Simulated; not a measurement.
# Mn2Ge2Fe2, PBE: a self-consistent calculation at fixed positions

Program: an electronic-structure code (development build), plane waves with its own PAW datasets. The cell is a known structure type with other elements put in, at an estimated volume. It was generated, and needn't be a real material.

## Input

Lengths are in Å, energies in eV and positions fractional. Keys for the starting density, mixing and convergence are left out.

```yaml
crystal:
  lattice:
    - [3.8538791, 0.0, 0.0]
    - [0.0, 3.8538791, 0.0]
    - [0.0, 0.0, 6.3603567]
  atoms:
    - { symbol: Mn, position: [0.75, 0.25, 0.5], spin: 4.5, spin_axis: [-0.59784, -0.12675, 0.79153] }
    - { symbol: Mn, position: [0.25, 0.75, 0.5], spin: 4.5, spin_axis: [0.96611, -0.22189, -0.13188] }
    - { symbol: Ge, position: [0.25, 0.25, 0.7483] }
    - { symbol: Ge, position: [0.75, 0.75, 0.2517] }
    - { symbol: Fe, position: [0.25, 0.25, 0.1623], spin: 4, spin_axis: [-0.64402, 0.56073, -0.52041] }
    - { symbol: Fe, position: [0.75, 0.75, 0.8377], spin: 4, spin_axis: [-0.56658, 0.34468, 0.74845] }
kpoints:
  mp_grid: { grid: [5, 5, 3], shift: [0.5, 0.5, 0.5] }
magnetization:
  noncollinear: true
  spin_orbit: false
scf:
  occupations: { method: fermi_dirac }
hamiltonian:
  pseudopotentials: { kind: paw }
  xc: pbe
basis:
  ecutwfc: 420
```

## Result

- Free energy: -25347.6963 eV per cell, -4224.6161 eV per atom (its zero depends on the PAW datasets)
- Energy extrapolated to zero smearing: -25347.6143 eV per cell
- Valence electrons: 90
- k-points at the start of the run: 27
- Spin: spinor wavefunctions
- Total spin moment of the cell: about (-1.5, 6.6, 7.5) μB

Electrons near each atom are the smooth valence density's integral over a sphere (radii in Å: Mn 1.40, Ge 1.40, Fe 1.40). The spheres may overlap, only waves up to 11 Å⁻¹ are summed, and the values aren't ionic charges. The spin moments are the program's own, under a smooth weight round each atom that overlaps its neighbours', so an atom can show some of a neighbour's spin and they needn't add up to the total.

| Atom | Electrons | Spin moment (x, y, z), μB |
|---|---|---|
| Mn 1 | 14.60 | -0.38, 1.45, 1.68 |
| Mn 2 | 14.61 | -0.29, 1.49, 1.66 |
| Ge 3 | 13.17 | 0.01, -0.04, -0.04 |
| Ge 4 | 13.17 | 0.01, -0.04, -0.04 |
| Fe 5 | 15.13 | -0.40, 1.76, 1.98 |
| Fe 6 | 15.13 | -0.40, 1.75, 1.99 |

Long-wave Fourier components of the smooth valence density, as its integral over the cell times exp(-iG·r), in electrons:

| h k l | d, Å | Re | Im |
|---|---|---|---|
| 0 0 1 | 6.360 | -12.3 | 0.00 |
| 0 1 1 | 3.296 | -0.05 | 0.00 |
| 0 1 -1 | 3.296 | 0.05 | 0.00 |
| 1 0 1 | 3.296 | -0.05 | 0.00 |
| 1 0 -1 | 3.296 | 0.05 | 0.00 |
| 0 0 2 | 3.180 | -8.98 | 0.00 |
| 1 1 0 | 2.725 | -20.2 | 0.00 |
| 1 -1 0 | 2.725 | 20.2 | 0.00 |
| 1 1 1 | 2.505 | -28.7 | 0.00 |
| 1 1 -1 | 2.505 | -28.7 | 0.00 |
| 1 -1 1 | 2.505 | 28.7 | 0.00 |
| 1 -1 -1 | 2.505 | 28.7 | 0.00 |
| 0 1 2 | 2.453 | -18.1 | 0.00 |
| 0 1 -2 | 2.453 | 18.1 | 0.00 |

This state isn't known to be the ground state.
